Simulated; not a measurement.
# La3Ge4Sc4, LDA with spin-orbit coupling: a self-consistent calculation at fixed positions

Program: an electronic-structure code (development build), plane waves with its own PAW datasets. The cell is a known structure type with other elements put in, at an estimated volume. It was generated, and needn't be a real material.

## Input

Lengths are in Å, energies in eV and positions fractional. Keys for the starting density, mixing and convergence are left out.

```yaml
crystal:
  lattice:
    - [0.0, 7.35008, 0.0]
    - [4.783648, 0.0, 0.0]
    - [2.391824, 3.67504, -7.95119]
  atoms:
    - { symbol: La, position: [0.0, 0.0, 0.0] }
    - { symbol: La, position: [0.36734, 0.86734, 0.26532] }
    - { symbol: La, position: [0.63266, 0.13266, 0.73468] }
    - { symbol: Ge, position: [0.68203, 0.5, 0.0] }
    - { symbol: Ge, position: [0.31797, 0.5, 0.0] }
    - { symbol: Ge, position: [0.21293, 0.21293, 0.57414] }
    - { symbol: Ge, position: [0.78707, 0.78707, 0.42586] }
    - { symbol: Sc, position: [0.6411, 0.3304, 0.3392] }
    - { symbol: Sc, position: [0.0197, 0.3304, 0.3392] }
    - { symbol: Sc, position: [0.3589, 0.6696, 0.6608] }
    - { symbol: Sc, position: [0.9803, 0.6696, 0.6608] }
kpoints:
  mp_grid: { grid: [3, 4, 3], shift: [0.0, 0.5, 0.0] }
magnetization:
  noncollinear: true
  spin_orbit: true
scf:
  occupations: { method: fermi_dirac, width: 0.0782 }
hamiltonian:
  pseudopotentials: { kind: paw_fr }
  xc: lda
basis:
  ecutwfc: 420
```

## Result

- Free energy: -43469.9059 eV per cell, -3951.8096 eV per atom (its zero depends on the PAW datasets)
- Energy extrapolated to zero smearing: -43469.7491 eV per cell
- Valence electrons: 133
- k-points at the start of the run: 36 (the crystal's symmetry wasn't imposed)
- Spin: spinor wavefunctions, with every site's spin moment under 0.01 μB

Electrons near each atom are the smooth valence density's integral over a sphere (radii in Å: La 1.40, Ge 1.40, Sc 1.40). The spheres may overlap, only waves up to 11 Å⁻¹ are summed, and the values aren't ionic charges.

| Atom | Electrons |
|---|---|
| La 1 | 8.13 |
| La 2 | 8.18 |
| La 3 | 8.18 |
| Ge 4 | 12.93 |
| Ge 5 | 12.93 |
| Ge 6 | 13.03 |
| Ge 7 | 13.03 |
| Sc 8 | 9.59 |
| Sc 9 | 9.59 |
| Sc 10 | 9.59 |
| Sc 11 | 9.59 |

Long-wave Fourier components of the smooth valence density, as its integral over the cell times exp(-iG·r), in electrons:

| h k l | d, Å | Re | Im |
|---|---|---|---|
| 0 0 1 | 7.951 | -10.9 | 0.00 |
| 1 0 0 | 6.672 | -0.74 | 0.00 |
| 1 0 1 | 6.672 | -0.74 | 0.00 |
| 0 1 0 | 4.581 | -18.4 | 0.00 |
| 0 1 1 | 4.581 | -18.4 | 0.00 |
| 1 0 2 | 4.299 | -19.8 | 0.00 |
| 1 0 -1 | 4.299 | -19.8 | 0.00 |
| 1 1 1 | 4.009 | 14.1 | 0.00 |
| 1 -1 0 | 4.009 | 14.1 | 0.00 |
| 0 0 2 | 3.976 | 16.6 | 0.00 |
| 2 0 1 | 3.675 | 2.33 | 0.00 |
| 1 1 0 | 3.580 | 1.65 | 0.00 |
| 1 1 2 | 3.580 | 1.65 | 0.00 |
| 1 -1 1 | 3.580 | 1.65 | 0.00 |

This state isn't known to be the ground state.
